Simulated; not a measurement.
# Ga4EuBaO8, a composed functional: a self-consistent calculation at fixed positions

Program: an electronic-structure code (development build), plane waves with its own PAW datasets. The cell is a known structure type with other elements put in, at an estimated volume. It was generated, and needn't be a real material.

## Input

Lengths are in Å, energies in eV and positions fractional. Keys for the starting density, mixing and convergence are left out.

```yaml
crystal:
  lattice:
    - [0.0, 0.0, 5.22629523]
    - [4.17896002, -4.66245023, 2.61314762]
    - [4.17896002, 4.66245023, -2.61314762]
  atoms:
    - { symbol: Ga, position: [0.6284, 0.1244, 0.4588] }
    - { symbol: Ga, position: [0.294, 0.8756, 0.5412] }
    - { symbol: Ga, position: [0.6284, 0.5412, 0.8756] }
    - { symbol: Ga, position: [0.294, 0.4588, 0.1244] }
    - { symbol: Eu, position: [0.9339, 0.5, 0.5] }
    - { symbol: Ba, position: [0.0, 0.0, 0.0] }
    - { symbol: O, position: [0.2746, 0.1245, 0.4633] }
    - { symbol: O, position: [0.9358, 0.8755, 0.5367] }
    - { symbol: O, position: [0.2746, 0.5367, 0.8755] }
    - { symbol: O, position: [0.9358, 0.4633, 0.1245] }
    - { symbol: O, position: [0.4086, 0.6704, 0.3296] }
    - { symbol: O, position: [0.7494, 0.3296, 0.6704] }
    - { symbol: O, position: [0.581, 0.1872, 0.1872] }
    - { symbol: O, position: [0.581, 0.8128, 0.8128] }
kpoints:
  mp_grid: { grid: [4, 3, 3], shift: [0.0, 0.5, 0.5] }
magnetization:
  spin_polarized: false
scf:
  occupations: { method: fermi_dirac, width: 0.0753 }
  lower_state_search: "off"
hamiltonian:
  pseudopotentials: { kind: paw }
  xc: { exchange: rpbe, correlation: pbe }
basis:
  ecutwfc: 420
```

## Result

- Free energy: -34448.0808 eV per cell, -2460.5772 eV per atom (its zero depends on the PAW datasets)
- Energy extrapolated to zero smearing: -34447.9092 eV per cell
- Valence electrons: 127
- k-points at the start of the run: 14
- Spin: not polarised

Electrons near each atom are the smooth valence density's integral over a sphere (radii in Å: Ga 1.40, Eu 1.40, Ba 1.40, O 0.95). The spheres may overlap, only waves up to 11 Å⁻¹ are summed, and the values aren't ionic charges.

| Atom | Electrons |
|---|---|
| Ga 1 | 13.26 |
| Ga 2 | 13.26 |
| Ga 3 | 13.26 |
| Ga 4 | 13.26 |
| Eu 5 | 14.74 |
| Ba 6 | 7.33 |
| O 7 | 5.75 |
| O 8 | 5.75 |
| O 9 | 5.75 |
| O 10 | 5.75 |
| O 11 | 5.77 |
| O 12 | 5.77 |
| O 13 | 5.70 |
| O 14 | 5.70 |

Long-wave Fourier components of the smooth valence density, as its integral over the cell times exp(-iG·r), in electrons:

| h k l | d, Å | Re | Im |
|---|---|---|---|
| 0 0 1 | 6.224 | -17.0 | 0.00 |
| 0 1 0 | 6.224 | -17.0 | 0.00 |
| 0 1 -1 | 4.662 | -9.22 | 0.00 |
| 1 0 0 | 4.559 | -8.68 | 1.39 |
| 1 1 -1 | 4.559 | -8.68 | 1.39 |
| 1 0 -1 | 4.431 | 6.04 | -2.01 |
| 1 1 0 | 4.431 | 6.04 | -2.01 |
| 0 1 1 | 4.179 | -33.1 | 0.00 |
| 1 0 1 | 3.212 | -15.8 | -2.82 |
| 1 1 -2 | 3.212 | -15.8 | -2.82 |
| 1 2 -1 | 3.212 | -15.8 | -2.82 |
| 1 -1 0 | 3.212 | -15.8 | -2.82 |
| 0 0 2 | 3.112 | 26.4 | 0.00 |
| 0 2 0 | 3.112 | 26.4 | 0.00 |

This state isn't known to be the ground state.
